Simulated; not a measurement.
# Ho4Na14As2Mn2, a composed functional: a self-consistent calculation at fixed positions

Program: an electronic-structure code (development build), plane waves with its own PAW datasets. The cell is a stack of two films. It was generated, and needn't be a real material.

## Input

Lengths are in Å, energies in eV and positions fractional. Keys for the starting density, mixing and convergence are left out.

```yaml
crystal:
  lattice:
    - [4.300773, -1.2e-05, 4.3e-05]
    - [-1.2e-05, 4.296336, 0.002762]
    - [0.000255, 0.016527, 25.712488]
  atoms:
    - { symbol: Ho, position: [0.411352, 0.209204, 0.046848] }
    - { symbol: Ho, position: [0.417793, 0.193921, 0.219308] }
    - { symbol: Ho, position: [0.402363, 0.222565, 0.401293] }
    - { symbol: Ho, position: [0.418691, 0.192394, 0.577345] }
    - { symbol: Na, position: [0.896499, 0.705437, 0.045174] }
    - { symbol: Na, position: [0.909493, 0.695435, 0.22126] }
    - { symbol: Na, position: [0.904812, 0.705818, 0.400291] }
    - { symbol: Na, position: [0.915245, 0.699508, 0.578686] }
    - { symbol: Na, position: [0.399748, 0.701772, 0.130589] }
    - { symbol: Na, position: [0.406288, 0.697828, 0.307973] }
    - { symbol: Na, position: [0.405693, 0.708277, 0.487165] }
    - { symbol: Na, position: [0.392648, 0.706621, 0.668016] }
    - { symbol: Na, position: [0.90453, 0.178742, 0.131438] }
    - { symbol: Na, position: [0.899525, 0.200664, 0.310308] }
    - { symbol: Na, position: [0.896867, 0.203687, 0.488157] }
    - { symbol: Na, position: [0.913109, 0.21307, 0.666433] }
    - { symbol: As, position: [0.194896, 0.077318, 0.819497] }
    - { symbol: As, position: [0.677213, 0.580753, 0.969086] }
    - { symbol: Mn, position: [0.171231, 0.593549, 0.756777] }
    - { symbol: Mn, position: [0.695072, 0.08019, 0.761394] }
    - { symbol: Na, position: [0.178016, 0.075509, 0.930265] }
    - { symbol: Na, position: [0.687411, 0.596663, 0.855103] }
kpoints:
  mp_grid: { grid: [4, 4, 1], shift: [0.0, 0.5, 0.0] }
magnetization:
  spin_polarized: false
scf:
  occupations: { method: fermi_dirac, width: 0.09 }
  lower_state_search: "off"
hamiltonian:
  pseudopotentials: { kind: paw }
  xc: { exchange: { pbe: 0.48, rpw86: 0.52 }, correlation: pbesol }
basis:
  ecutwfc: 420
```

## Result

- Free energy: -83933.5184 eV per cell, -3815.1599 eV per atom (its zero depends on the PAW datasets)
- Energy extrapolated to zero smearing: -83932.0002 eV per cell
- Valence electrons: 270
- k-points at the start of the run: 8
- Spin: not polarised

Electrons near each atom are the smooth valence density's integral over a sphere (radii in Å: Ho 1.40, Na 1.40, As 1.40, Mn 1.40). The spheres may overlap, only waves up to 11 Å⁻¹ are summed, and the values aren't ionic charges.

| Atom | Electrons |
|---|---|
| Ho 1 | 19.06 |
| Ho 2 | 19.08 |
| Ho 3 | 19.08 |
| Ho 4 | 19.07 |
| Na 5 | 8.77 |
| Na 6 | 8.57 |
| Na 7 | 8.57 |
| Na 8 | 8.57 |
| Na 9 | 8.56 |
| Na 10 | 8.52 |
| Na 11 | 8.54 |
| Na 12 | 8.51 |
| Na 13 | 8.57 |
| Na 14 | 8.52 |
| Na 15 | 8.55 |
| Na 16 | 8.49 |
| As 17 | 14.05 |
| As 18 | 14.10 |
| Mn 19 | 14.08 |
| Mn 20 | 14.10 |
| Na 21 | 8.29 |
| Na 22 | 8.29 |

Long-wave Fourier components of the smooth valence density, as its integral over the cell times exp(-iG·r), in electrons:

| h k l | d, Å | Re | Im |
|---|---|---|---|
| 0 0 1 | 25.712 | -1.20 | 0.21 |
| 0 0 2 | 12.856 | -4.42 | -6.04 |
| 0 0 3 | 8.571 | -1.72 | -16.3 |
| 0 0 4 | 6.428 | 17.0 | -15.2 |
| 0 0 5 | 5.143 | 41.3 | 0.55 |
| 1 0 0 | 4.301 | -30.1 | -17.4 |
| 0 1 0 | 4.296 | 11.3 | -31.9 |
| 0 0 6 | 4.285 | -25.9 | -6.90 |
| 1 0 1 | 4.242 | 0.47 | 22.2 |
| 1 0 -1 | 4.242 | 1.80 | -7.30 |
| 0 1 1 | 4.239 | -14.5 | 10.5 |
| 0 1 -1 | 4.237 | 6.82 | 5.20 |
| 1 0 2 | 4.079 | -13.9 | 14.6 |
| 1 0 -2 | 4.079 | -11.5 | 0.42 |

This state isn't known to be the ground state.
